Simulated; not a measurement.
# AuSnLi2, r2SCAN with spin-orbit coupling: a self-consistent calculation at fixed positions

Program: an electronic-structure code (development build), plane waves with its own PAW datasets. The cell is a known structure type with other elements put in, then strained and with its atoms displaced. It was generated, and needn't be a real material.

## Input

Lengths are in Å, energies in eV and positions fractional. Keys for the starting density, mixing and convergence are left out.

```yaml
crystal:
  lattice:
    - [-0.021407, 3.243503, 3.286124]
    - [3.388739, -0.114082, 3.378799]
    - [3.29278, 3.240217, -0.018122]
  atoms:
    - { symbol: Au, position: [0.753352, 0.750804, 0.711744] }
    - { symbol: Sn, position: [0.980999, 0.00707, 0.969667] }
    - { symbol: Li, position: [0.508783, 0.468738, 0.589086] }
    - { symbol: Li, position: [0.263059, 0.241443, 0.257901] }
kpoints:
  mp_grid: { grid: [5, 5, 5], shift: [0.0, 0.5, 0.0] }
magnetization:
  noncollinear: true
  spin_orbit: true
scf:
  occupations: { method: gaussian, width: 0.0549 }
hamiltonian:
  pseudopotentials: { kind: paw_fr }
  xc: r2scan
basis:
  ecutwfc: 500
```

## Result

- Free energy: -19579.0865 eV per cell, -4894.7716 eV per atom (its zero depends on the PAW datasets)
- Energy extrapolated to zero smearing: -19579.0861 eV per cell
- Valence electrons: 39
- k-points at the start of the run: 63
- Spin: spinor wavefunctions, with every site's spin moment under 0.01 μB

Electrons near each atom are the smooth valence density's integral over a sphere (radii in Å: Au 1.40, Sn 1.40, Li 1.40). The spheres may overlap, only waves up to 11 Å⁻¹ are summed, and the values aren't ionic charges.

| Atom | Electrons |
|---|---|
| Au 1 | 17.86 |
| Sn 2 | 12.27 |
| Li 3 | 2.75 |
| Li 4 | 2.64 |

Long-wave Fourier components of the smooth valence density, as the integral over the cell of the density times exp(-iG·r), in electrons:

| h k l | d, Å | Re | Im |
|---|---|---|---|
| 0 1 0 | 3.962 | 8.08 | 11.3 |
| 1 0 0 | 3.818 | 7.71 | 13.2 |
| 0 0 1 | 3.814 | 4.34 | 14.5 |
| 1 1 1 | 3.784 | 10.6 | -8.13 |
| 0 1 1 | 3.349 | -3.76 | -2.42 |
| 1 1 0 | 3.340 | -3.92 | 1.32 |
| 1 0 1 | 3.296 | -4.31 | -0.94 |
| 1 -1 0 | 2.391 | 18.6 | 0.29 |
| 1 2 1 | 2.391 | 18.4 | 2.91 |
| 0 1 -1 | 2.385 | 17.8 | -2.43 |
| 1 0 -1 | 2.340 | 17.8 | -2.01 |
| 1 1 2 | 2.309 | 15.8 | 5.04 |
| 2 1 1 | 2.308 | 17.2 | 3.02 |
| 0 2 1 | 2.054 | 5.47 | -4.80 |

This state isn't known to be the ground state.
